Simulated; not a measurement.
# AgAsTe2, HSE06 with spin-orbit coupling: a self-consistent calculation at fixed positions

Program: an electronic-structure code (development build), plane waves with its own PAW datasets. The cell is a known structure type with other elements put in, at an estimated volume. It was generated, and needn't be a real material.

## Input

Lengths are in Å, energies in eV and positions fractional. Keys for the starting density, mixing and convergence are left out.

```yaml
crystal:
  lattice:
    - [4.136549, 0.0, 0.0]
    - [-2.068275, 3.582357, 0.0]
    - [-2.068275, 1.194116, 7.176358]
  atoms:
    - { symbol: Ag, position: [0.5, 0.5, 0.5] }
    - { symbol: As, position: [0.0, 0.0, 0.0] }
    - { symbol: Te, position: [0.26, 0.74, 0.78] }
    - { symbol: Te, position: [0.74, 0.26, 0.22] }
kpoints:
  mp_grid: { grid: [3, 3, 2], shift: [0, 0, 0] }
magnetization:
  noncollinear: true
  spin_orbit: true
scf:
  occupations: { method: gaussian, width: 0.0932 }
hamiltonian:
  pseudopotentials: { kind: paw_fr }
  xc: hse06
basis:
  ecutwfc: 420
```

## Result

The hybrid ran on the mesh above. Its free energy and density were then corrected to a 5×5×3 mesh, by adding the change that a PBE run showed between the two meshes.

- Free energy: -26413.8356 eV per cell, -6603.4589 eV per atom (its zero depends on the PAW datasets)
- Valence electrons: 66
- k-points at the start of the run: 8
- Spin: spinor wavefunctions, with every site's spin moment under 0.01 μB

Electrons near each atom are the smooth valence density's integral over a sphere (radii in Å: Ag 1.40, As 1.40, Te 1.40). The spheres may overlap, only waves up to 11 Å⁻¹ are summed, and the values aren't ionic charges.

| Atom | Electrons |
|---|---|
| Ag 1 | 17.87 |
| As 2 | 13.80 |
| Te 3 | 14.06 |
| Te 4 | 14.06 |

Long-wave Fourier components of the smooth valence density, as the integral over the cell of the density times exp(-iG·r), in electrons:

| h k l | d, Å | Re | Im |
|---|---|---|---|
| 0 0 1 | 7.176 | 1.57 | 0.00 |
| 0 0 2 | 3.588 | 5.14 | 0.00 |
| 1 0 0 | 3.534 | -4.40 | 0.00 |
| 0 1 0 | 3.534 | -4.40 | 0.00 |
| 1 -1 -1 | 3.534 | -4.42 | 0.00 |
| 1 0 -1 | 3.399 | 3.88 | 0.00 |
| 0 1 1 | 3.399 | 3.88 | 0.00 |
| 1 -1 0 | 3.399 | 3.87 | 0.00 |
| 0 1 -1 | 2.982 | 40.5 | 0.00 |
| 1 0 1 | 2.982 | 40.5 | 0.00 |
| 1 -1 -2 | 2.982 | 40.5 | 0.00 |
| 0 1 2 | 2.754 | -7.82 | 0.00 |
| 1 0 -2 | 2.754 | -7.82 | 0.00 |
| 1 -1 1 | 2.754 | -7.83 | 0.00 |

This state isn't known to be the ground state.
